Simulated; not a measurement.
# ORb, PBE: a self-consistent calculation at fixed positions

Program: an electronic-structure code (development build), plane waves with its own PAW datasets. The cell is a known structure type with other elements put in, at an estimated volume. It was generated, and needn't be a real material.

## Input

Lengths are in Å, energies in eV and positions fractional. Keys for the starting density, mixing and convergence are left out.

```yaml
crystal:
  lattice:
    - [0.0, 2.913191, 2.913191]
    - [2.913191, 0.0, 2.913191]
    - [2.913191, 2.913191, 0.0]
  atoms:
    - { symbol: O, position: [0.5, 0.5, 0.5] }
    - { symbol: Rb, position: [0.0, 0.0, 0.0] }
kpoints:
  mp_grid: { grid: [5, 5, 5], shift: [0.0, 0.0, 0.0] }
magnetization:
  spin_polarized: false
scf:
  occupations: { method: fermi_dirac }
  lower_state_search: "off"
hamiltonian:
  pseudopotentials: { kind: paw }
  xc: pbe
basis:
  ecutwfc: 420
```

## Result

- Free energy: -3833.2310 eV per cell, -1916.6155 eV per atom (its zero depends on the PAW datasets)
- Energy extrapolated to zero smearing: -3833.1279 eV per cell
- Valence electrons: 15
- k-points at the start of the run: 10
- Spin: not polarised

Electrons near each atom are the smooth valence density's integral over a sphere (radii in Å: O 0.95, Rb 1.40). The spheres may overlap, only waves up to 11 Å⁻¹ are summed, and the values aren't ionic charges.

| Atom | Electrons |
|---|---|
| O 1 | 5.34 |
| Rb 2 | 7.47 |

Long-wave Fourier components of the smooth valence density, as the integral over the cell of the density times exp(-iG·r), in electrons:

| h k l | d, Å | Re | Im |
|---|---|---|---|
| 0 1 1 | 2.913 | 8.41 | 0.00 |
| 1 0 1 | 2.913 | 8.41 | 0.00 |
| 1 1 0 | 2.913 | 8.41 | 0.00 |
| 0 1 -1 | 2.060 | 5.02 | 0.00 |
| 1 0 -1 | 2.060 | 5.02 | 0.00 |
| 1 1 2 | 2.060 | 5.02 | 0.00 |
| 1 -1 0 | 2.060 | 5.02 | 0.00 |
| 1 2 1 | 2.060 | 5.02 | 0.00 |
| 2 1 1 | 2.060 | 5.02 | 0.00 |
| 0 1 2 | 1.757 | -1.22 | 0.00 |
| 0 2 1 | 1.757 | -1.22 | 0.00 |
| 1 0 2 | 1.757 | -1.22 | 0.00 |
| 1 1 -1 | 1.757 | -1.22 | 0.00 |
| 1 2 0 | 1.757 | -1.22 | 0.00 |

This state isn't known to be the ground state.
